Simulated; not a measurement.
# Sn2Ni2Co2, PBE: a self-consistent calculation at fixed positions

Program: an electronic-structure code (development build), plane waves with its own PAW datasets. The cell is strained, with displaced atoms. It was generated, and needn't be a real material.

## Input

Lengths are in Å, energies in eV and positions fractional. Keys for the starting density, mixing and convergence are left out.

```yaml
crystal:
  lattice:
    - [2.03901, 3.512454, -0.005143]
    - [-2.019072, 3.500943, -0.015414]
    - [0.012983, -0.015003, 5.108573]
  atoms:
    - { symbol: Sn, position: [0.348909, 0.316107, 0.250003] }
    - { symbol: Sn, position: [0.660828, 0.695667, 0.760038] }
    - { symbol: Ni, position: [0.327919, 0.347965, 0.723319] }
    - { symbol: Ni, position: [0.635477, 0.68173, 0.232557] }
    - { symbol: Co, position: [0.002663, 0.019516, 0.004254] }
    - { symbol: Co, position: [0.020875, 0.020939, 0.490727] }
kpoints:
  mp_grid: { grid: [5, 5, 4], shift: [0.5, 0.0, 0.0] }
magnetization:
  spin_polarized: false
scf:
  occupations: { method: fermi_dirac }
  lower_state_search: "off"
hamiltonian:
  pseudopotentials: { kind: paw }
  xc: pbe
basis:
  ecutwfc: 420
```

## Result

- Free energy: -33978.7446 eV per cell, -5663.1241 eV per atom (its zero depends on the PAW datasets)
- Energy extrapolated to zero smearing: -33978.6665 eV per cell
- Valence electrons: 98
- k-points at the start of the run: 51
- Spin: not polarised

Electrons near each atom are the smooth valence density's integral over a sphere (radii in Å: Sn 1.40, Ni 1.38, Co 1.39). The spheres may overlap, only waves up to 11 Å⁻¹ are summed, and the values aren't ionic charges.

| Atom | Electrons |
|---|---|
| Sn 1 | 12.94 |
| Sn 2 | 12.87 |
| Ni 3 | 18.35 |
| Ni 4 | 18.43 |
| Co 5 | 17.03 |
| Co 6 | 17.01 |

Long-wave Fourier components of the smooth valence density, as its integral over the cell times exp(-iG·r), in electrons:

| h k l | d, Å | Re | Im |
|---|---|---|---|
| 0 0 1 | 5.109 | -0.20 | -1.45 |
| 1 0 0 | 3.521 | 0.28 | -3.62 |
| 1 1 0 | 3.507 | 3.64 | -5.01 |
| 0 1 0 | 3.504 | 5.67 | -1.85 |
| 1 0 1 | 2.901 | 8.44 | 6.91 |
| 0 1 -1 | 2.899 | -7.59 | 6.38 |
| 1 1 -1 | 2.899 | 11.7 | 0.15 |
| 1 0 -1 | 2.897 | -8.56 | 3.01 |
| 1 1 1 | 2.883 | -10.8 | -4.63 |
| 0 1 1 | 2.880 | 8.70 | 1.16 |
| 0 0 2 | 2.554 | -15.1 | -5.27 |
| 0 1 -2 | 2.071 | 35.1 | -7.27 |
| 1 1 -2 | 2.070 | 32.4 | -6.59 |
| 1 0 2 | 2.069 | 35.5 | 2.94 |

This state isn't known to be the ground state.
